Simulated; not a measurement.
# Si2SK2Pb2, a composed functional: a self-consistent calculation at fixed positions

Program: an electronic-structure code (development build), plane waves with its own PAW datasets. The cell is a known structure type with other elements put in, at an estimated volume. It was generated, and needn't be a real material.

## Input

Lengths are in Å, energies in eV and positions fractional. Keys for the starting density, mixing and convergence are left out.

```yaml
crystal:
  lattice:
    - [2.875676, 4.980814, 0.0]
    - [-2.875676, 4.980814, 0.0]
    - [0.0, 0.0, 7.753598]
  atoms:
    - { symbol: Si, position: [0.0, 0.0, 0.28] }
    - { symbol: Si, position: [0.0, 0.0, 0.72] }
    - { symbol: S, position: [0.0, 0.0, 0.5] }
    - { symbol: K, position: [0.3333, 0.3334, 0.5] }
    - { symbol: K, position: [0.6667, 0.6666, 0.5] }
    - { symbol: Pb, position: [0.3333, 0.3334, 0.0] }
    - { symbol: Pb, position: [0.6667, 0.6666, 0.0] }
kpoints:
  mp_grid: { grid: [4, 4, 3], shift: [0.0, 0.0, 0.5] }
magnetization:
  spin_polarized: false
scf:
  occupations: { method: gaussian, width: 0.0108 }
  lower_state_search: "off"
hamiltonian:
  pseudopotentials: { kind: paw }
  xc: { exchange: r2scan, correlation: pbesol }
basis:
  ecutwfc: 500
```

## Result

- Free energy: -29146.9195 eV per cell, -4163.8456 eV per atom (its zero depends on the PAW datasets)
- Energy extrapolated to zero smearing: -29146.9189 eV per cell
- Valence electrons: 60
- k-points at the start of the run: 14
- Spin: not polarised

Electrons near each atom are the smooth valence density's integral over a sphere (radii in Å: Si 1.40, S 1.32, K 1.40, Pb 1.40). The spheres may overlap, only waves up to 11 Å⁻¹ are summed, and the values aren't ionic charges.

| Atom | Electrons |
|---|---|
| Si 1 | 4.07 |
| Si 2 | 4.07 |
| S 3 | 6.46 |
| K 4 | 7.83 |
| K 5 | 7.83 |
| Pb 6 | 11.88 |
| Pb 7 | 11.88 |

Long-wave Fourier components of the smooth valence density, as its integral over the cell times exp(-iG·r), in electrons:

| h k l | d, Å | Re | Im |
|---|---|---|---|
| 0 0 1 | 7.754 | 2.88 | 0.00 |
| 0 1 0 | 4.981 | -7.97 | 0.00 |
| 1 1 0 | 4.981 | -7.95 | 0.00 |
| 1 0 0 | 4.981 | -7.95 | 0.00 |
| 0 1 1 | 4.191 | -8.31 | 0.00 |
| 0 1 -1 | 4.191 | -8.31 | 0.00 |
| 1 1 1 | 4.191 | -8.30 | 0.00 |
| 1 1 -1 | 4.191 | -8.30 | 0.00 |
| 1 0 1 | 4.191 | -8.30 | 0.00 |
| 1 0 -1 | 4.191 | -8.30 | 0.00 |
| 0 0 2 | 3.877 | 30.6 | 0.00 |
| 0 1 2 | 3.059 | -12.1 | 0.00 |
| 0 1 -2 | 3.059 | -12.1 | 0.00 |
| 1 0 2 | 3.059 | -12.1 | 0.00 |

This state isn't known to be the ground state.
